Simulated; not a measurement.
# Ti2La2Ge2, r2SCAN: a self-consistent calculation at fixed positions

Program: an electronic-structure code (development build), plane waves with its own PAW datasets. The cell is a known structure type with other elements put in, then strained and with its atoms displaced. It was generated, and needn't be a real material.

## Input

Lengths are in Å, energies in eV and positions fractional. Keys for the starting density, mixing and convergence are left out.

```yaml
crystal:
  lattice:
    - [4.031493, 0.019282, 0.006076]
    - [0.019282, 4.005634, -0.00504]
    - [0.011617, -0.009636, 7.762738]
  atoms:
    - { symbol: Ti, position: [0.791584, 0.254955, 0.993531] }
    - { symbol: Ti, position: [0.225867, 0.733049, 0.021572] }
    - { symbol: La, position: [0.266235, 0.27923, 0.647918] }
    - { symbol: La, position: [0.730248, 0.762356, 0.356281] }
    - { symbol: Ge, position: [0.262639, 0.21384, 0.216699] }
    - { symbol: Ge, position: [0.738503, 0.758639, 0.774018] }
kpoints:
  mp_grid: { grid: [5, 5, 3], shift: [0.0, 0.5, 0.5] }
magnetization:
  spin_polarized: false
scf:
  occupations: { method: gaussian, width: 0.0275 }
  lower_state_search: "off"
hamiltonian:
  pseudopotentials: { kind: paw }
  xc: r2scan
basis:
  ecutwfc: 500
```

## Result

- Free energy: -26146.9813 eV per cell, -4357.8302 eV per atom (its zero depends on the PAW datasets)
- Energy extrapolated to zero smearing: -26146.9797 eV per cell
- Valence electrons: 74
- k-points at the start of the run: 38
- Spin: not polarised

Electrons near each atom are the smooth valence density's integral over a sphere (radii in Å: Ti 1.40, La 1.40, Ge 1.40). The spheres may overlap, only waves up to 11 Å⁻¹ are summed, and the values aren't ionic charges.

| Atom | Electrons |
|---|---|
| Ti 1 | 11.03 |
| Ti 2 | 11.05 |
| La 3 | 8.34 |
| La 4 | 8.38 |
| Ge 5 | 13.41 |
| Ge 6 | 13.29 |

Long-wave Fourier components of the smooth valence density, as its integral over the cell times exp(-iG·r), in electrons:

| h k l | d, Å | Re | Im |
|---|---|---|---|
| 0 0 1 | 7.763 | 15.4 | -0.75 |
| 1 0 0 | 4.031 | 0.60 | -0.20 |
| 0 1 0 | 4.005 | 1.31 | 0.34 |
| 0 0 2 | 3.881 | -6.83 | -2.79 |
| 1 0 1 | 3.582 | -10.3 | -0.77 |
| 1 0 -1 | 3.573 | 18.0 | -0.90 |
| 0 1 -1 | 3.563 | 10.9 | 1.96 |
| 0 1 1 | 3.556 | -11.3 | -3.59 |
| 1 1 0 | 2.855 | -12.6 | -0.98 |
| 1 -1 0 | 2.828 | 11.8 | 0.59 |
| 1 0 2 | 2.800 | -11.2 | -0.27 |
| 1 0 -2 | 2.792 | 19.8 | 0.00 |
| 0 1 -2 | 2.791 | 7.43 | -1.04 |
| 0 1 2 | 2.784 | -13.8 | -0.33 |

This state isn't known to be the ground state.
